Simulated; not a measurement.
# IrCd2Na3O6, a composed functional: a self-consistent calculation at fixed positions

Program: an electronic-structure code (development build), plane waves with its own PAW datasets. The cell matches entry 2002775 of the Crystallography Open Database, at 1.047 times its volume per atom.

## Input

Lengths are in Å, energies in eV and positions fractional. Keys for the starting density, mixing and convergence are left out.

```yaml
crystal:
  lattice:
    - [2.87507532, 4.96677765, 0.0]
    - [2.87507532, -4.96677765, 0.0]
    - [1.97096237, 0.0, -5.42990695]
  atoms:
    - { symbol: Ir, position: [0.0, 0.0, 0.0] }
    - { symbol: Cd, position: [0.66744, 0.33256, 0.0] }
    - { symbol: Cd, position: [0.33256, 0.66744, 0.0] }
    - { symbol: Na, position: [0.5, 0.5, 0.5] }
    - { symbol: Na, position: [0.8322, 0.1678, 0.5] }
    - { symbol: Na, position: [0.1678, 0.8322, 0.5] }
    - { symbol: O, position: [0.6362, 0.9292, 0.2153] }
    - { symbol: O, position: [0.0708, 0.3638, 0.7847] }
    - { symbol: O, position: [0.3638, 0.0708, 0.7847] }
    - { symbol: O, position: [0.9292, 0.6362, 0.2153] }
    - { symbol: O, position: [0.7788, 0.7788, 0.7946] }
    - { symbol: O, position: [0.2212, 0.2212, 0.2054] }
kpoints:
  mp_grid: { grid: [4, 4, 4], shift: [0.0, 0.0, 0.5] }
magnetization:
  spin_polarized: false
scf:
  occupations: { method: fermi_dirac }
  lower_state_search: "off"
hamiltonian:
  pseudopotentials: { kind: paw }
  xc:
    exchange: { pbe: { weight: 1.0, kappa: 0.771, mu: 0.235 } }
    correlation: pbe
basis:
  ecutwfc: 420
```

## Result

- Free energy: -36363.8034 eV per cell, -3030.3170 eV per atom (its zero depends on the PAW datasets)
- Energy extrapolated to zero smearing: -36363.6819 eV per cell
- Valence electrons: 120
- k-points at the start of the run: 20
- Spin: not polarised

Electrons near each atom are the smooth valence density's integral over a sphere (radii in Å: Ir 1.40, Cd 1.40, Na 1.40, O 0.95). The spheres may overlap, only waves up to 11 Å⁻¹ are summed, and the values aren't ionic charges.

| Atom | Electrons |
|---|---|
| Ir 1 | 16.24 |
| Cd 2 | 18.73 |
| Cd 3 | 18.73 |
| Na 4 | 8.40 |
| Na 5 | 8.38 |
| Na 6 | 8.38 |
| O 7 | 5.62 |
| O 8 | 5.62 |
| O 9 | 5.62 |
| O 10 | 5.62 |
| O 11 | 5.62 |
| O 12 | 5.62 |

Long-wave Fourier components of the smooth valence density, as its integral over the cell times exp(-iG·r), in electrons:

| h k l | d, Å | Re | Im |
|---|---|---|---|
| 0 0 1 | 5.430 | 32.8 | 0.00 |
| 1 -1 0 | 4.967 | 1.25 | 0.00 |
| 0 1 0 | 4.748 | 1.26 | 0.00 |
| 1 0 0 | 4.748 | 1.26 | 0.00 |
| 1 0 1 | 4.263 | 0.02 | 0.00 |
| 0 1 1 | 4.263 | 0.02 | 0.00 |
| 1 -1 1 | 3.665 | -2.20 | 0.00 |
| 1 -1 -1 | 3.665 | -2.20 | 0.00 |
| 0 1 -1 | 3.138 | -4.66 | 0.00 |
| 1 0 -1 | 3.138 | -4.66 | 0.00 |
| 1 1 1 | 2.836 | 13.7 | 0.00 |
| 1 -2 0 | 2.824 | 13.8 | 0.00 |
| 2 -1 0 | 2.824 | 13.8 | 0.00 |
| 0 1 2 | 2.737 | -7.17 | 0.00 |

This state isn't known to be the ground state.
